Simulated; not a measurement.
# Se2Nd2, r2SCAN: a self-consistent calculation at fixed positions

Program: an electronic-structure code (development build), plane waves with its own PAW datasets. The cell matches entry 1539309 of the Crystallography Open Database, at 0.994 times its volume per atom.

## Input

Lengths are in Å, energies in eV and positions fractional. Keys for the starting density, mixing and convergence are left out.

```yaml
crystal:
  lattice:
    - [2.94935009, 2.94935009, 5.89870018]
    - [-2.94935009, 2.94935009, 0.0]
    - [2.94935009, 2.94935009, 0.0]
  atoms:
    - { symbol: Se, position: [0.0, 0.5, 0.5] }
    - { symbol: Se, position: [0.5, 0.0, 0.5] }
    - { symbol: Nd, position: [0.0, 0.0, 0.0], spin: 3.0 }
    - { symbol: Nd, position: [0.5, 0.5, 0.0], spin: 3.0 }
kpoints:
  mp_grid: { grid: [3, 4, 5], shift: [0.0, 0.5, 0.0] }
magnetization:
  spin_polarized: true
scf:
  occupations: { method: fermi_dirac }
hamiltonian:
  pseudopotentials: { kind: paw }
  xc: r2scan
basis:
  ecutwfc: 500
```

## Result

- Free energy: -25656.0189 eV per cell, -6414.0047 eV per atom (its zero depends on the PAW datasets)
- Energy extrapolated to zero smearing: -25655.9499 eV per cell
- Valence electrons: 60
- k-points at the start of the run: 30 (the crystal's symmetry wasn't imposed)
- Spin: collinear
- Total spin moment of the cell: about 7.4 μB

Electrons near each atom are the smooth valence density's integral over a sphere (radii in Å: Se 1.40, Nd 1.40). The spheres may overlap, only waves up to 11 Å⁻¹ are summed, and the values aren't ionic charges. The spin moments are the program's own, from other spheres that don't overlap.

| Atom | Electrons | Spin moment, μB |
|---|---|---|
| Se 1 | 15.27 | -0.04 |
| Se 2 | 15.27 | -0.04 |
| Nd 3 | 11.67 | 3.49 |
| Nd 4 | 11.67 | 3.49 |

Long-wave Fourier components of the smooth valence density, as its integral over the cell times exp(-iG·r), in electrons:

| h k l | d, Å | Re | Im |
|---|---|---|---|
| 0 0 1 | 3.406 | -8.35 | 0.00 |
| 1 1 0 | 3.406 | -8.36 | 0.00 |
| 1 -1 0 | 3.406 | -8.36 | 0.00 |
| 2 0 1 | 3.406 | -8.35 | 0.00 |
| 1 1 1 | 2.949 | 34.7 | 0.00 |
| 1 -1 1 | 2.949 | 34.7 | 0.00 |
| 2 0 0 | 2.949 | 34.7 | 0.00 |
| 0 2 0 | 2.086 | 23.4 | 0.00 |
| 1 1 -1 | 2.086 | 23.4 | 0.00 |
| 1 -1 -1 | 2.086 | 23.4 | 0.00 |
| 2 0 2 | 2.086 | 23.4 | 0.00 |
| 3 1 1 | 2.086 | 23.4 | 0.00 |
| 3 -1 1 | 2.086 | 23.4 | 0.00 |
| 0 2 1 | 1.778 | -8.95 | 0.00 |

This state isn't known to be the ground state. An open f shell has many self-consistent states, and a run often ends in a higher one.
